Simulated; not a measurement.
# Tb3InN, a composed functional: a self-consistent calculation at fixed positions

Program: an electronic-structure code (development build), plane waves with its own PAW datasets. The cell is a slab in vacuum. It was generated, and needn't be a real material.

## Input

Lengths are in Å, energies in eV and positions fractional. Keys for the starting density, mixing and convergence are left out.

```yaml
crystal:
  lattice:
    - [4.839031, 0.0, 0.0]
    - [-0.110588, 4.752549, 0.0]
    - [0.0, 0.0, 17.652127]
  atoms:
    - { symbol: Tb, position: [0.497554, 0.492231, 0.069424] }
    - { symbol: Tb, position: [0.018746, 0.526419, 0.203131] }
    - { symbol: Tb, position: [0.505606, 0.017016, 0.201335] }
    - { symbol: In, position: [0.005432, 0.021451, 0.072808] }
    - { symbol: "N", position: [0.507914, 0.536603, 0.207581] }
kpoints:
  mp_grid: { grid: [4, 4, 1], shift: [0.5, 0.0, 0.0] }
magnetization:
  spin_polarized: false
scf:
  occupations: { method: fermi_dirac }
  lower_state_search: standard
hamiltonian:
  pseudopotentials: { kind: paw }
  xc: { exchange: r2scan, correlation: pbesol }
basis:
  ecutwfc: 500
```

## Result

- Free energy: -35897.4408 eV per cell, -7179.4882 eV per atom (its zero depends on the PAW datasets)
- Energy extrapolated to zero smearing: -35897.2509 eV per cell
- Valence electrons: 75
- k-points at the start of the run: 8
- Spin: not polarised

Electrons near each atom are the smooth valence density's integral over a sphere (radii in Å: Tb 1.40, In 1.40, N 1.02). The spheres may overlap, only waves up to 11 Å⁻¹ are summed, and the values aren't ionic charges.

| Atom | Electrons |
|---|---|
| Tb 1 | 16.76 |
| Tb 2 | 16.84 |
| Tb 3 | 16.88 |
| In 4 | 11.52 |
| N 5 | 4.87 |

Long-wave Fourier components of the smooth valence density, as its integral over the cell times exp(-iG·r), in electrons:

| h k l | d, Å | Re | Im |
|---|---|---|---|
| 0 0 1 | 17.652 | 40.8 | -53.9 |
| 0 0 2 | 8.826 | -14.6 | -45.7 |
| 0 0 3 | 5.884 | -22.6 | -3.33 |
| 1 0 0 | 4.838 | -9.19 | -1.62 |
| 0 1 0 | 4.753 | -8.86 | -0.21 |
| 1 0 1 | 4.666 | -6.77 | 5.33 |
| 1 0 -1 | 4.666 | -4.32 | -6.98 |
| 0 1 1 | 4.589 | -4.25 | 4.53 |
| 0 1 -1 | 4.589 | -6.08 | -7.30 |
| 0 0 4 | 4.413 | 7.39 | 7.16 |
| 1 0 2 | 4.242 | -0.50 | 6.21 |
| 1 0 -2 | 4.242 | 1.48 | -5.28 |
| 0 1 2 | 4.184 | -0.11 | 2.27 |
| 0 1 -2 | 4.184 | 1.17 | -7.87 |

This state isn't known to be the ground state.
